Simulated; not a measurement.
# Sn3Rh3Er3, PBE: a self-consistent calculation at fixed positions

Program: an electronic-structure code (development build), plane waves with its own PAW datasets. The cell matches entry 7222607 of the Crystallography Open Database, at 0.992 times its volume per atom.

## Input

Lengths are in Å, energies in eV and positions fractional. Keys for the starting density, mixing and convergence are left out.

```yaml
crystal:
  lattice:
    - [7.513179, 0.0, 0.0]
    - [-3.75659, 6.506605, 0.0]
    - [0.0, 0.0, 3.711808]
  atoms:
    - { symbol: Sn, position: [0.2642, 0.0, 0.5] }
    - { symbol: Sn, position: [0.7358, 0.7358, 0.5] }
    - { symbol: Sn, position: [0.0, 0.2642, 0.5] }
    - { symbol: Rh, position: [0.6667, 0.3333, 0.5] }
    - { symbol: Rh, position: [0.3333, 0.6667, 0.5] }
    - { symbol: Er, position: [0.59722, 0.0, 0.0] }
    - { symbol: Er, position: [0.40278, 0.40278, 0.0] }
    - { symbol: Er, position: [0.0, 0.59722, 0.0] }
    - { symbol: Rh, position: [0.0, 0.0, 0.0] }
kpoints:
  mp_grid: { grid: [3, 3, 5], shift: [0.0, 0.0, 0.0] }
magnetization:
  spin_polarized: false
scf:
  occupations: { method: fermi_dirac }
  lower_state_search: "off"
hamiltonian:
  pseudopotentials: { kind: paw }
  xc: pbe
basis:
  ecutwfc: 420
```

## Result

- Free energy: -73546.4018 eV per cell, -8171.8224 eV per atom (its zero depends on the PAW datasets)
- Energy extrapolated to zero smearing: -73545.5698 eV per cell
- Valence electrons: 159
- k-points at the start of the run: 12
- Spin: not polarised

Electrons near each atom are the smooth valence density's integral over a sphere (radii in Å: Sn 1.40, Rh 1.40, Er 1.40). The spheres may overlap, only waves up to 11 Å⁻¹ are summed, and the values aren't ionic charges.

| Atom | Electrons |
|---|---|
| Sn 1 | 12.44 |
| Sn 2 | 12.44 |
| Sn 3 | 12.44 |
| Rh 4 | 16.32 |
| Rh 5 | 16.32 |
| Er 6 | 20.11 |
| Er 7 | 20.11 |
| Er 8 | 20.11 |
| Rh 9 | 16.45 |

Long-wave Fourier components of the smooth valence density, as its integral over the cell times exp(-iG·r), in electrons:

| h k l | d, Å | Re | Im |
|---|---|---|---|
| 0 1 0 | 6.507 | -2.59 | 0.00 |
| 1 0 0 | 6.507 | -2.59 | 0.00 |
| 1 -1 0 | 6.507 | -2.60 | 0.00 |
| 1 1 0 | 3.757 | 5.17 | 13.5 |
| 1 -2 0 | 3.757 | 5.17 | 13.5 |
| 2 -1 0 | 3.757 | 5.17 | -13.5 |
| 0 0 1 | 3.712 | 7.95 | 0.00 |
| 0 2 0 | 3.253 | 17.3 | 0.00 |
| 2 0 0 | 3.253 | 17.3 | 0.00 |
| 2 -2 0 | 3.253 | 17.3 | 0.00 |
| 0 1 1 | 3.224 | 6.01 | 0.00 |
| 0 1 -1 | 3.224 | 6.01 | 0.00 |
| 1 0 1 | 3.224 | 6.01 | 0.00 |
| 1 0 -1 | 3.224 | 6.01 | 0.00 |

This state isn't known to be the ground state.
